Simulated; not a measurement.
# ScRh, r2SCAN: a self-consistent calculation at fixed positions

Program: an electronic-structure code (development build), plane waves with its own PAW datasets. The cell is a known structure type with other elements put in, at an estimated volume. It was generated, and needn't be a real material.

## Input

Lengths are in Å, energies in eV and positions fractional. Keys for the starting density, mixing and convergence are left out.

```yaml
crystal:
  lattice:
    - [3.21609, 0.0, 0.0]
    - [0.0, 3.21609, 0.0]
    - [0.0, 0.0, 3.21609]
  atoms:
    - { symbol: Sc, position: [0.5, 0.5, 0.5] }
    - { symbol: Rh, position: [0.0, 0.0, 0.0] }
kpoints:
  mp_grid: { grid: [6, 6, 6], shift: [0.5, 0.5, 0.5] }
magnetization:
  spin_polarized: false
scf:
  occupations: { method: fermi_dirac }
  lower_state_search: "off"
hamiltonian:
  pseudopotentials: { kind: paw }
  xc: r2scan
basis:
  ecutwfc: 500
```

## Result

- Free energy: -8558.1099 eV per cell, -4279.0550 eV per atom (its zero depends on the PAW datasets)
- Energy extrapolated to zero smearing: -8558.1065 eV per cell
- Valence electrons: 28
- k-points at the start of the run: 10
- Spin: not polarised

Electrons near each atom are the smooth valence density's integral over a sphere (radii in Å: Sc 1.40, Rh 1.40). The spheres may overlap, only waves up to 11 Å⁻¹ are summed, and the values aren't ionic charges.

| Atom | Electrons |
|---|---|
| Sc 1 | 9.70 |
| Rh 2 | 16.34 |

Long-wave Fourier components of the smooth valence density, as its integral over the cell times exp(-iG·r), in electrons:

| h k l | d, Å | Re | Im |
|---|---|---|---|
| 0 0 1 | 3.216 | 4.70 | 0.00 |
| 0 1 0 | 3.216 | 4.70 | 0.00 |
| 1 0 0 | 3.216 | 4.70 | 0.00 |
| 0 1 1 | 2.274 | 12.7 | 0.00 |
| 0 1 -1 | 2.274 | 12.7 | 0.00 |
| 1 0 1 | 2.274 | 12.7 | 0.00 |
| 1 0 -1 | 2.274 | 12.7 | 0.00 |
| 1 1 0 | 2.274 | 12.7 | 0.00 |
| 1 -1 0 | 2.274 | 12.7 | 0.00 |
| 1 1 1 | 1.857 | 2.18 | 0.00 |
| 1 1 -1 | 1.857 | 2.18 | 0.00 |
| 1 -1 1 | 1.857 | 2.18 | 0.00 |
| 1 -1 -1 | 1.857 | 2.18 | 0.00 |
| 0 0 2 | 1.608 | 7.19 | 0.00 |

This state isn't known to be the ground state.
